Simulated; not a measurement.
# Bi2Ag2Br2O2, PBE: a self-consistent calculation at fixed positions

Program: an electronic-structure code (development build), plane waves with its own PAW datasets. The cell is a known structure type with other elements put in, then strained and with its atoms displaced. It was generated, and needn't be a real material.

## Input

Lengths are in Å, energies in eV and positions fractional. Keys for the starting density, mixing and convergence are left out.

```yaml
crystal:
  lattice:
    - [3.972253, 0.016928, -0.014831]
    - [0.016928, 3.824924, 0.022096]
    - [-0.04124, 0.061441, 10.864551]
  atoms:
    - { symbol: Bi, position: [0.233234, 0.184814, 0.881338] }
    - { symbol: Bi, position: [0.711222, 0.738632, 0.103126] }
    - { symbol: Ag, position: [0.257882, 0.279973, 0.345487] }
    - { symbol: Ag, position: [0.711805, 0.765155, 0.655577] }
    - { symbol: Br, position: [0.25765, 0.192941, 0.600506] }
    - { symbol: Br, position: [0.713383, 0.805375, 0.407021] }
    - { symbol: O, position: [0.76667, 0.317151, 0.007597] }
    - { symbol: O, position: [0.229086, 0.756761, 0.978141] }
kpoints:
  mp_grid: { grid: [5, 5, 2], shift: [0.5, 0.5, 0.0] }
magnetization:
  spin_polarized: false
scf:
  occupations: { method: methfessel_paxton, width: 0.2851 }
  lower_state_search: "off"
hamiltonian:
  pseudopotentials: { kind: paw }
  xc: pbe
basis:
  ecutwfc: 420
```

## Result

- Free energy: -46671.6373 eV per cell, -5833.9547 eV per atom (its zero depends on the PAW datasets)
- Energy extrapolated to zero smearing: -46671.6339 eV per cell
- Valence electrons: 94
- k-points at the start of the run: 26
- Spin: not polarised

Electrons near each atom are the smooth valence density's integral over a sphere (radii in Å: Bi 1.40, Ag 1.40, Br 1.40, O 0.95). The spheres may overlap, only waves up to 11 Å⁻¹ are summed, and the values aren't ionic charges.

| Atom | Electrons |
|---|---|
| Bi 1 | 12.91 |
| Bi 2 | 12.90 |
| Ag 3 | 17.93 |
| Ag 4 | 18.01 |
| Br 5 | 6.19 |
| Br 6 | 6.15 |
| O 7 | 5.73 |
| O 8 | 5.75 |

Long-wave Fourier components of the smooth valence density, as its integral over the cell times exp(-iG·r), in electrons:

| h k l | d, Å | Re | Im |
|---|---|---|---|
| 0 0 1 | 10.864 | 1.92 | 1.90 |
| 0 0 2 | 5.432 | 6.37 | 1.31 |
| 1 0 0 | 3.972 | -5.59 | -0.70 |
| 0 1 0 | 3.825 | 2.78 | 1.39 |
| 1 0 -1 | 3.740 | 9.45 | 0.51 |
| 1 0 1 | 3.721 | -2.87 | 1.02 |
| 0 0 3 | 3.621 | 29.8 | -0.49 |
| 0 1 1 | 3.621 | -9.58 | 7.74 |
| 0 1 -1 | 3.595 | 7.51 | -5.00 |
| 1 0 -2 | 3.218 | -34.5 | -2.76 |
| 1 0 2 | 3.195 | 37.7 | 6.62 |
| 0 1 2 | 3.144 | 31.9 | 2.38 |
| 0 1 -2 | 3.110 | -32.6 | 1.46 |
| 1 1 0 | 2.767 | -33.2 | -6.78 |

This state isn't known to be the ground state.
